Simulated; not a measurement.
# Ru2B2Ce2, PBE: a self-consistent calculation at fixed positions

Program: an electronic-structure code (development build), plane waves with its own PAW datasets. The cell is a known structure type with other elements put in, then strained and with its atoms displaced. It was generated, and needn't be a real material.

## Input

Lengths are in Å, energies in eV and positions fractional. Keys for the starting density, mixing and convergence are left out.

```yaml
crystal:
  lattice:
    - [3.956428, 0.036406, -0.007882]
    - [-1.946686, 3.386755, 0.036407]
    - [-0.01486, 0.070676, 7.492191]
  atoms:
    - { symbol: Ru, position: [0.304327, 0.638206, 0.746026] }
    - { symbol: Ru, position: [0.668302, 0.318664, 0.254409] }
    - { symbol: B, position: [0.345631, 0.668501, 0.258604] }
    - { symbol: B, position: [0.631689, 0.308838, 0.764372] }
    - { symbol: Ce, position: [0.971107, 0.983205, 0.993907] }
    - { symbol: Ce, position: [0.965496, 0.987769, 0.489988] }
kpoints:
  mp_grid: { grid: [5, 5, 3], shift: [0.5, 0.5, 0.5] }
magnetization:
  spin_polarized: false
scf:
  occupations: { method: fermi_dirac }
  lower_state_search: "off"
hamiltonian:
  pseudopotentials: { kind: paw }
  xc: pbe
basis:
  ecutwfc: 420
```

## Result

- Free energy: -25222.0384 eV per cell, -4203.6731 eV per atom (its zero depends on the PAW datasets)
- Energy extrapolated to zero smearing: -25221.8990 eV per cell
- Valence electrons: 62
- k-points at the start of the run: 38
- Spin: not polarised

Electrons near each atom are the smooth valence density's integral over a sphere (radii in Å: Ru 1.40, B 1.15, Ce 1.40). The spheres may overlap, only waves up to 11 Å⁻¹ are summed, and the values aren't ionic charges.

| Atom | Electrons |
|---|---|
| Ru 1 | 15.33 |
| Ru 2 | 15.38 |
| B 3 | 2.70 |
| B 4 | 2.68 |
| Ce 5 | 9.46 |
| Ce 6 | 9.51 |

Long-wave Fourier components of the smooth valence density, as its integral over the cell times exp(-iG·r), in electrons:

| h k l | d, Å | Re | Im |
|---|---|---|---|
| 0 0 1 | 7.491 | -0.67 | -0.26 |
| 0 0 2 | 3.746 | -14.1 | 1.93 |
| 1 0 0 | 3.448 | 0.09 | 1.34 |
| 0 1 0 | 3.404 | -1.72 | -0.66 |
| 1 -1 0 | 3.393 | -2.09 | 1.81 |
| 1 0 1 | 3.139 | 16.2 | 1.27 |
| 1 0 -1 | 3.125 | -15.8 | -1.31 |
| 0 1 1 | 3.122 | -13.9 | -2.22 |
| 1 -1 -1 | 3.106 | 14.4 | -1.22 |
| 0 1 -1 | 3.077 | 14.2 | 2.22 |
| 1 -1 1 | 3.076 | -13.7 | 0.25 |
| 1 0 2 | 2.544 | 13.3 | 2.32 |
| 0 1 2 | 2.543 | 16.6 | 2.43 |
| 1 -1 -2 | 2.531 | 15.3 | -0.23 |

This state isn't known to be the ground state.
